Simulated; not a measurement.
# Cl4Bi2Ag2S2, Hartree-Fock: a self-consistent calculation at fixed positions

Program: an electronic-structure code (development build), plane waves with its own PAW datasets. The cell matches entry 1509234 of the Crystallography Open Database, at 1.020 times its volume per atom.

## Input

Lengths are in Å, energies in eV and positions fractional. Keys for the starting density, mixing and convergence are left out.

```yaml
crystal:
  lattice:
    - [3.997883, 0.0, 0.0]
    - [1.998942, -6.902414, 0.0]
    - [0.0, 0.0, -8.883737]
  atoms:
    - { symbol: Cl, position: [0.34378, 0.31244, 0.43785] }
    - { symbol: Cl, position: [0.65622, 0.68756, 0.93785] }
    - { symbol: Cl, position: [0.65622, 0.68756, 0.56215] }
    - { symbol: Cl, position: [0.34378, 0.31244, 0.06215] }
    - { symbol: Bi, position: [0.29152, 0.41696, 0.75] }
    - { symbol: Bi, position: [0.70848, 0.58304, 0.25] }
    - { symbol: Ag, position: [0.0, 0.0, 0.5] }
    - { symbol: Ag, position: [0.0, 0.0, 0.0] }
    - { symbol: S, position: [0.91903, 0.16194, 0.75] }
    - { symbol: S, position: [0.08097, 0.83806, 0.25] }
kpoints:
  mp_grid: { grid: [3, 2, 1], shift: [0, 0, 0] }
magnetization:
  spin_polarized: false
scf:
  occupations: { method: fermi_dirac }
hamiltonian:
  pseudopotentials: { kind: paw }
  xc: hf
basis:
  ecutwfc: 420
```

## Result

The hybrid ran on the mesh above. Its free energy and density were then corrected to a 5×3×2 mesh, by adding the change that a PBE run showed between the two meshes.

- Free energy: -45629.6993 eV per cell, -4562.9699 eV per atom (its zero depends on the PAW datasets)
- Valence electrons: 108
- k-points at the start of the run: 4
- Spin: not polarised

Electrons near each atom are the smooth valence density's integral over a sphere (radii in Å: Cl 1.28, Bi 1.40, Ag 1.40, S 1.32). The spheres may overlap, only waves up to 11 Å⁻¹ are summed, and the values aren't ionic charges.

| Atom | Electrons |
|---|---|
| Cl 1 | 6.28 |
| Cl 2 | 6.28 |
| Cl 3 | 6.28 |
| Cl 4 | 6.28 |
| Bi 5 | 12.37 |
| Bi 6 | 12.37 |
| Ag 7 | 18.00 |
| Ag 8 | 18.00 |
| S 9 | 5.44 |
| S 10 | 5.44 |

Long-wave Fourier components of the smooth valence density, as its integral over the cell times exp(-iG·r), in electrons:

| h k l | d, Å | Re | Im |
|---|---|---|---|
| 0 1 0 | 6.902 | 8.69 | 0.00 |
| 0 1 1 | 5.451 | 11.5 | 0.00 |
| 0 1 -1 | 5.451 | -11.5 | 0.00 |
| 0 0 2 | 4.442 | 16.6 | 0.00 |
| 1 0 0 | 3.840 | 20.6 | 0.00 |
| 1 1 0 | 3.840 | 20.6 | 0.00 |
| 0 1 2 | 3.735 | 36.5 | 0.00 |
| 0 1 -2 | 3.735 | 36.5 | 0.00 |
| 1 0 1 | 3.525 | 8.57 | 0.00 |
| 1 0 -1 | 3.525 | -8.57 | 0.00 |
| 1 1 1 | 3.525 | -8.57 | 0.00 |
| 1 1 -1 | 3.525 | 8.57 | 0.00 |
| 0 2 0 | 3.451 | 21.7 | 0.00 |
| 0 2 1 | 3.217 | -4.88 | 0.00 |

This state isn't known to be the ground state.
